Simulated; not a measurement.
# V4C4O12, PBE +U: a self-consistent calculation at fixed positions

Program: an electronic-structure code (development build), plane waves with its own PAW datasets. The cell is a known structure type with other elements put in, at an estimated volume. It was generated, and needn't be a real material.

## Input

Lengths are in Å, energies in eV and positions fractional. Keys for the starting density, mixing and convergence are left out.

```yaml
crystal:
  lattice:
    - [0.0, 5.42579862, 5.01589399]
    - [-2.3494423, 4.06935121, 0.0]
    - [4.69888459, 2.71290381, -5.01589399]
  atoms:
    - { symbol: V, position: [0.0, 0.0, 0.0], spin: 2.0 }
    - { symbol: V, position: [0.5, 0.0, 0.5], spin: -2.0 }
    - { symbol: V, position: [0.0, 0.0, 0.5], spin: 2.0 }
    - { symbol: V, position: [0.5, 0.0, 0.0], spin: -2.0 }
    - { symbol: C, position: [0.0, 0.5, 0.25] }
    - { symbol: C, position: [0.5, 0.5, 0.75] }
    - { symbol: C, position: [0.0, 0.5, 0.75] }
    - { symbol: C, position: [0.5, 0.5, 0.25] }
    - { symbol: O, position: [0.13985, 0.2203, 0.38985] }
    - { symbol: O, position: [0.63985, 0.2203, 0.88985] }
    - { symbol: O, position: [0.0, 0.7797, 0.25] }
    - { symbol: O, position: [0.5, 0.7797, 0.75] }
    - { symbol: O, position: [0.36015, 0.5, 0.61015] }
    - { symbol: O, position: [0.86015, 0.5, 0.11015] }
    - { symbol: O, position: [0.36015, 0.7797, 0.11015] }
    - { symbol: O, position: [0.86015, 0.7797, 0.61015] }
    - { symbol: O, position: [0.0, 0.2203, 0.75] }
    - { symbol: O, position: [0.5, 0.2203, 0.25] }
    - { symbol: O, position: [0.13985, 0.5, 0.88985] }
    - { symbol: O, position: [0.63985, 0.5, 0.38985] }
kpoints:
  mp_grid: { grid: [3, 5, 3], shift: [0.5, 0.0, 0.5] }
magnetization:
  spin_polarized: true
scf:
  occupations: { method: fermi_dirac }
hamiltonian:
  pseudopotentials: { kind: paw }
  xc: pbe
  hubbard:
    projectors: all-electron-ortho-atomic
    sites: [{ species: V, l: d, u_eff: 5.38 }]
basis:
  ecutwfc: 420
```

## Result

- Free energy: -19456.7294 eV per cell, -972.8365 eV per atom (its zero depends on the PAW datasets)
- Energy extrapolated to zero smearing: -19456.7294 eV per cell
- Valence electrons: 140
- k-points at the start of the run: 23
- Spin: collinear
- Total spin moment of the cell: about 0.0 μB

Electrons near each atom are the smooth valence density's integral over a sphere (radii in Å: V 1.40, C 1.06, O 0.95). The spheres may overlap, only waves up to 11 Å⁻¹ are summed, and the values aren't ionic charges. The spin moments are the program's own, from other spheres that don't overlap.

| Atom | Electrons | Spin moment, μB |
|---|---|---|
| V 1 | 12.28 | 2.27 |
| V 2 | 12.28 | -2.27 |
| V 3 | 12.28 | 2.27 |
| V 4 | 12.28 | -2.27 |
| C 5 | 5.64 | 0.01 |
| C 6 | 5.64 | -0.01 |
| C 7 | 5.64 | 0.01 |
| C 8 | 5.64 | -0.01 |
| O 9 | 5.98 | 0.00 |
| O 10 | 5.98 | 0.00 |
| O 11 | 5.98 | -0.01 |
| O 12 | 5.98 | 0.01 |
| O 13 | 5.98 | 0.00 |
| O 14 | 5.98 | 0.00 |
| O 15 | 5.98 | 0.00 |
| O 16 | 5.98 | 0.00 |
| O 17 | 5.98 | -0.01 |
| O 18 | 5.98 | 0.01 |
| O 19 | 5.98 | 0.00 |
| O 20 | 5.98 | 0.00 |

Long-wave Fourier components of the smooth valence density, as its integral over the cell times exp(-iG·r), in electrons:

| h k l | d, Å | Re | Im |
|---|---|---|---|
| 0 0 2 | 3.579 | 15.4 | 0.00 |
| 0 1 0 | 3.579 | 15.4 | 0.00 |
| 2 1 0 | 3.579 | 15.4 | 0.00 |
| 0 1 2 | 2.762 | 49.4 | 0.00 |
| 2 1 -2 | 2.762 | 49.4 | 0.00 |
| 2 0 0 | 2.762 | 49.4 | 0.00 |
| 2 0 -2 | 2.508 | -24.1 | 0.00 |
| 2 1 2 | 2.349 | 14.1 | 0.00 |
| 0 1 -2 | 2.349 | 14.1 | 0.00 |
| 2 2 0 | 2.349 | 14.1 | 0.00 |
| 1 1 3 | 2.128 | -30.6 | 0.00 |
| 1 1 -3 | 2.128 | 30.6 | 0.00 |
| 1 -1 1 | 2.128 | -30.6 | 0.00 |
| 3 1 1 | 2.128 | 30.6 | 0.00 |

This state isn't known to be the ground state.
